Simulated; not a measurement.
# Pt2Pb2, r2SCAN0: a self-consistent calculation at fixed positions

Program: an electronic-structure code (development build), plane waves with its own PAW datasets. The cell is a known structure type with other elements put in, at an estimated volume. It was generated, and needn't be a real material.

## Input

Lengths are in Å, energies in eV and positions fractional. Keys for the starting density, mixing and convergence are left out.

```yaml
crystal:
  lattice:
    - [2.125244, 3.681028, 0.0]
    - [-2.125244, 3.681028, 0.0]
    - [0.0, 0.0, 5.623117]
  atoms:
    - { symbol: Pt, position: [0.0, 0.0, 0.0] }
    - { symbol: Pt, position: [0.0, 0.0, 0.5] }
    - { symbol: Pb, position: [0.33333, 0.33334, 0.25] }
    - { symbol: Pb, position: [0.66666, 0.66667, 0.75] }
kpoints:
  mp_grid: { grid: [3, 3, 2], shift: [0, 0, 0] }
magnetization:
  spin_polarized: false
scf:
  occupations: { method: fermi_dirac }
hamiltonian:
  pseudopotentials: { kind: paw }
  xc: r2scan0
basis:
  ecutwfc: 500
```

## Result

The hybrid ran on the mesh above. Its free energy and density were then corrected to a 5×5×3 mesh, by adding the change that an r2SCAN run showed between the two meshes.

- Free energy: -48904.7761 eV per cell, -12226.1940 eV per atom (its zero depends on the PAW datasets)
- Valence electrons: 64
- k-points at the start of the run: 6
- Spin: not polarised

Electrons near each atom are the smooth valence density's integral over a sphere (radii in Å: Pt 1.40, Pb 1.40). The spheres may overlap, only waves up to 11 Å⁻¹ are summed, and the values aren't ionic charges.

| Atom | Electrons |
|---|---|
| Pt 1 | 17.10 |
| Pt 2 | 17.10 |
| Pb 3 | 12.08 |
| Pb 4 | 12.08 |

Long-wave Fourier components of the smooth valence density, as its integral over the cell times exp(-iG·r), in electrons:

| h k l | d, Å | Re | Im |
|---|---|---|---|
| 0 1 0 | 3.681 | 16.6 | 0.00 |
| 1 1 0 | 3.681 | 16.6 | 0.00 |
| 1 0 0 | 3.681 | 16.6 | 0.00 |
| 0 1 1 | 3.080 | -13.3 | 0.00 |
| 0 1 -1 | 3.080 | 13.3 | 0.00 |
| 1 1 1 | 3.080 | 13.3 | 0.00 |
| 1 1 -1 | 3.080 | -13.3 | 0.00 |
| 1 0 1 | 3.080 | -13.3 | 0.00 |
| 1 0 -1 | 3.080 | 13.3 | 0.00 |
| 0 0 2 | 2.812 | 6.51 | 0.00 |
| 0 1 2 | 2.234 | 20.5 | 0.00 |
| 0 1 -2 | 2.234 | 20.5 | 0.00 |
| 1 1 2 | 2.234 | 20.5 | 0.00 |
| 1 1 -2 | 2.234 | 20.5 | 0.00 |

This state isn't known to be the ground state.
